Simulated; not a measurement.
# InTa4S8, PBE: a self-consistent calculation at fixed positions

Program: an electronic-structure code (development build), plane waves with its own PAW datasets. The cell is a known structure type with other elements put in, then strained and with its atoms displaced. It was generated, and needn't be a real material.

## Input

Lengths are in Å, energies in eV and positions fractional. Keys for the starting density, mixing and convergence are left out.

```yaml
crystal:
  lattice:
    - [0.114173, 4.918562, 5.034458]
    - [5.073846, 0.019318, 5.129313]
    - [5.049781, 4.989352, 0.043383]
  atoms:
    - { symbol: In, position: [0.996268, 0.997997, 0.995915] }
    - { symbol: Ta, position: [0.605308, 0.605036, 0.593944] }
    - { symbol: Ta, position: [0.191031, 0.601535, 0.597794] }
    - { symbol: Ta, position: [0.627255, 0.604379, 0.163356] }
    - { symbol: Ta, position: [0.593107, 0.21102, 0.605646] }
    - { symbol: S, position: [0.359497, 0.389896, 0.337946] }
    - { symbol: S, position: [0.88657, 0.371462, 0.383256] }
    - { symbol: S, position: [0.347859, 0.389854, 0.896931] }
    - { symbol: S, position: [0.378767, 0.889669, 0.370717] }
    - { symbol: S, position: [0.863089, 0.870458, 0.861868] }
    - { symbol: S, position: [0.436469, 0.845948, 0.855115] }
    - { symbol: S, position: [0.85707, 0.852302, 0.414456] }
    - { symbol: S, position: [0.877798, 0.401221, 0.866467] }
kpoints:
  mp_grid: { grid: [3, 3, 3], shift: [0.5, 0.0, 0.0] }
magnetization:
  spin_polarized: false
scf:
  occupations: { method: fermi_dirac }
  lower_state_search: "off"
hamiltonian:
  pseudopotentials: { kind: paw }
  xc: pbe
basis:
  ecutwfc: 420
```

## Result

- Free energy: -52554.5803 eV per cell, -4042.6600 eV per atom (its zero depends on the PAW datasets)
- Energy extrapolated to zero smearing: -52554.4943 eV per cell
- Valence electrons: 113
- k-points at the start of the run: 14
- Spin: not polarised

Electrons near each atom are the smooth valence density's integral over a sphere (radii in Å: In 1.40, Ta 1.40, S 1.32). The spheres may overlap, only waves up to 11 Å⁻¹ are summed, and the values aren't ionic charges.

| Atom | Electrons |
|---|---|
| In 1 | 11.72 |
| Ta 2 | 11.63 |
| Ta 3 | 11.45 |
| Ta 4 | 11.37 |
| Ta 5 | 11.40 |
| S 6 | 5.45 |
| S 7 | 5.76 |
| S 8 | 5.63 |
| S 9 | 5.61 |
| S 10 | 5.54 |
| S 11 | 5.49 |
| S 12 | 5.48 |
| S 13 | 5.53 |

Long-wave Fourier components of the smooth valence density, as its integral over the cell times exp(-iG·r), in electrons:

| h k l | d, Å | Re | Im |
|---|---|---|---|
| 1 1 1 | 5.843 | -10.8 | -7.82 |
| 0 1 0 | 5.812 | -13.9 | 11.0 |
| 0 0 1 | 5.778 | -9.89 | 10.3 |
| 1 0 0 | 5.669 | -10.3 | 11.2 |
| 1 1 0 | 5.059 | 15.5 | -0.12 |
| 0 1 1 | 5.003 | 17.1 | 0.35 |
| 1 0 1 | 4.944 | 16.9 | 0.74 |
| 1 2 1 | 3.607 | 12.2 | 2.75 |
| 0 1 -1 | 3.554 | 10.9 | 0.07 |
| 1 1 2 | 3.549 | 11.1 | -3.12 |
| 2 1 1 | 3.517 | 11.1 | -0.85 |
| 1 0 -1 | 3.509 | 10.6 | 1.23 |
| 1 -1 0 | 3.485 | 12.0 | 0.79 |
| 1 2 0 | 3.068 | 14.3 | 6.34 |

This state isn't known to be the ground state.
